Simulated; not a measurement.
# VF3K, r2SCAN: a self-consistent calculation at fixed positions

Program: an electronic-structure code (development build), plane waves with its own PAW datasets. The cell is strained, with displaced atoms. It was generated, and needn't be a real material.

## Input

Lengths are in Å, energies in eV and positions fractional. Keys for the starting density, mixing and convergence are left out.

```yaml
crystal:
  lattice:
    - [4.09668, 0.049762, 0.013949]
    - [0.049762, 4.168536, -0.011608]
    - [0.013949, -0.011608, 4.262592]
  atoms:
    - { symbol: V, position: [0.507632, 0.524809, 0.512229] }
    - { symbol: F, position: [0.5093, 0.473148, 0.998902] }
    - { symbol: F, position: [0.966211, 0.532079, 0.542846] }
    - { symbol: F, position: [0.483223, 0.975266, 0.515776] }
    - { symbol: K, position: [0.022915, 0.020519, 0.003163] }
kpoints:
  mp_grid: { grid: [5, 4, 4], shift: [0.0, 0.0, 0.0] }
magnetization:
  spin_polarized: true
scf:
  occupations: { method: tetrahedron }
hamiltonian:
  pseudopotentials: { kind: paw }
  xc: r2scan
basis:
  ecutwfc: 500
```

## Result

- Free energy: -6895.0166 eV per cell, -1379.0033 eV per atom (its zero depends on the PAW datasets)
- Valence electrons: 43
- k-points at the start of the run: 42
- Spin: collinear
- Total spin moment of the cell: about 3.0 μB

Electrons near each atom are the smooth valence density's integral over a sphere (radii in Å: V 1.40, F 0.96, K 1.40). The spheres may overlap, only waves up to 11 Å⁻¹ are summed, and the values aren't ionic charges. The spin moments are the program's own, from other spheres that don't overlap.

| Atom | Electrons | Spin moment, μB |
|---|---|---|
| V 1 | 12.54 | 2.07 |
| F 2 | 6.75 | 0.02 |
| F 3 | 6.79 | 0.04 |
| F 4 | 6.79 | 0.04 |
| K 5 | 7.82 | 0.00 |

Long-wave Fourier components of the smooth valence density, as its integral over the cell times exp(-iG·r), in electrons:

| h k l | d, Å | Re | Im |
|---|---|---|---|
| 0 0 1 | 4.263 | -9.65 | 3.00 |
| 0 1 0 | 4.168 | -9.69 | 1.90 |
| 1 0 0 | 4.096 | -10.0 | 0.59 |
| 0 1 -1 | 2.988 | 8.06 | -3.14 |
| 0 1 1 | 2.972 | 7.04 | -6.47 |
| 1 0 1 | 2.963 | 7.70 | -1.22 |
| 1 1 0 | 2.957 | 7.59 | -3.92 |
| 1 0 -1 | 2.943 | 8.24 | -1.45 |
| 1 -1 0 | 2.887 | 7.90 | -2.33 |
| 1 1 1 | 2.431 | 11.2 | 0.97 |
| 1 1 -1 | 2.429 | 10.7 | 3.47 |
| 1 -1 1 | 2.400 | 10.9 | -1.43 |
| 1 -1 -1 | 2.381 | 10.0 | 0.85 |
| 0 0 2 | 2.131 | 21.7 | -4.07 |

This state isn't known to be the ground state.
